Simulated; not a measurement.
# As8Zn8, PBE: a self-consistent calculation at fixed positions

Program: an electronic-structure code (development build), plane waves with its own PAW datasets. The cell is a slab in vacuum. It was generated, and needn't be a real material.

## Input

Lengths are in Å, energies in eV and positions fractional. Keys for the starting density, mixing and convergence are left out.

```yaml
crystal:
  lattice:
    - [7.134356, 0.0, 0.0]
    - [0.002129, -5.670001, 0.0]
    - [0.0, 0.0, 19.756025]
  atoms:
    - { symbol: As, position: [0.050003, 0.114537, 0.140262] }
    - { symbol: As, position: [0.930885, 0.34168, 0.329887] }
    - { symbol: As, position: [0.431177, 0.613754, 0.06459] }
    - { symbol: As, position: [0.580946, 0.823519, 0.248723] }
    - { symbol: As, position: [0.961621, 0.851318, 0.059159] }
    - { symbol: As, position: [0.066732, 0.623849, 0.246328] }
    - { symbol: As, position: [0.566469, 0.36597, 0.13224] }
    - { symbol: As, position: [0.422489, 0.106986, 0.335519] }
    - { symbol: Zn, position: [0.622299, 0.496445, 0.349467] }
    - { symbol: Zn, position: [0.383933, 0.938062, 0.151969] }
    - { symbol: Zn, position: [0.893058, 0.027159, 0.249861] }
    - { symbol: Zn, position: [0.131726, 0.446365, 0.050841] }
    - { symbol: Zn, position: [0.366646, 0.417166, 0.242199] }
    - { symbol: Zn, position: [0.620321, 0.030777, 0.040142] }
    - { symbol: Zn, position: [0.123609, 0.931163, 0.350066] }
    - { symbol: Zn, position: [0.910823, 0.497376, 0.144408] }
kpoints:
  mp_grid: { grid: [3, 3, 1], shift: [0.0, 0.0, 0.0] }
magnetization:
  spin_polarized: false
scf:
  occupations: { method: fermi_dirac }
  lower_state_search: "off"
hamiltonian:
  pseudopotentials: { kind: paw }
  xc: pbe
basis:
  ecutwfc: 420
```

## Result

- Free energy: -65397.9139 eV per cell, -4087.3696 eV per atom (its zero depends on the PAW datasets)
- Energy extrapolated to zero smearing: -65397.8442 eV per cell
- Valence electrons: 216
- k-points at the start of the run: 5
- Spin: not polarised

Electrons near each atom are the smooth valence density's integral over a sphere (radii in Å: As 1.40, Zn 1.40). The spheres may overlap, only waves up to 11 Å⁻¹ are summed, and the values aren't ionic charges.

| Atom | Electrons |
|---|---|
| As 1 | 14.30 |
| As 2 | 14.08 |
| As 3 | 14.32 |
| As 4 | 14.03 |
| As 5 | 14.10 |
| As 6 | 14.13 |
| As 7 | 14.28 |
| As 8 | 14.01 |
| Zn 9 | 11.08 |
| Zn 10 | 11.23 |
| Zn 11 | 11.41 |
| Zn 12 | 11.24 |
| Zn 13 | 11.22 |
| Zn 14 | 10.97 |
| Zn 15 | 11.12 |
| Zn 16 | 11.47 |

Long-wave Fourier components of the smooth valence density, as its integral over the cell times exp(-iG·r), in electrons:

| h k l | d, Å | Re | Im |
|---|---|---|---|
| 0 0 1 | 19.756 | 56.2 | -158 |
| 0 0 2 | 9.878 | -44.3 | -38.4 |
| 1 0 0 | 7.134 | 4.01 | -4.16 |
| 1 0 1 | 6.710 | -1.78 | -6.00 |
| 1 0 -1 | 6.710 | 4.17 | 1.84 |
| 0 0 3 | 6.585 | 26.7 | -21.0 |
| 1 0 2 | 5.784 | -6.19 | -1.99 |
| 1 0 -2 | 5.784 | -0.24 | 1.98 |
| 0 1 0 | 5.670 | -1.46 | -2.06 |
| 0 1 1 | 5.450 | -8.23 | 11.1 |
| 0 1 -1 | 5.450 | 0.96 | 8.59 |
| 0 0 4 | 4.939 | -15.7 | -56.4 |
| 0 1 2 | 4.918 | 7.86 | 10.9 |
| 0 1 -2 | 4.918 | -8.38 | -1.14 |

This state isn't known to be the ground state.
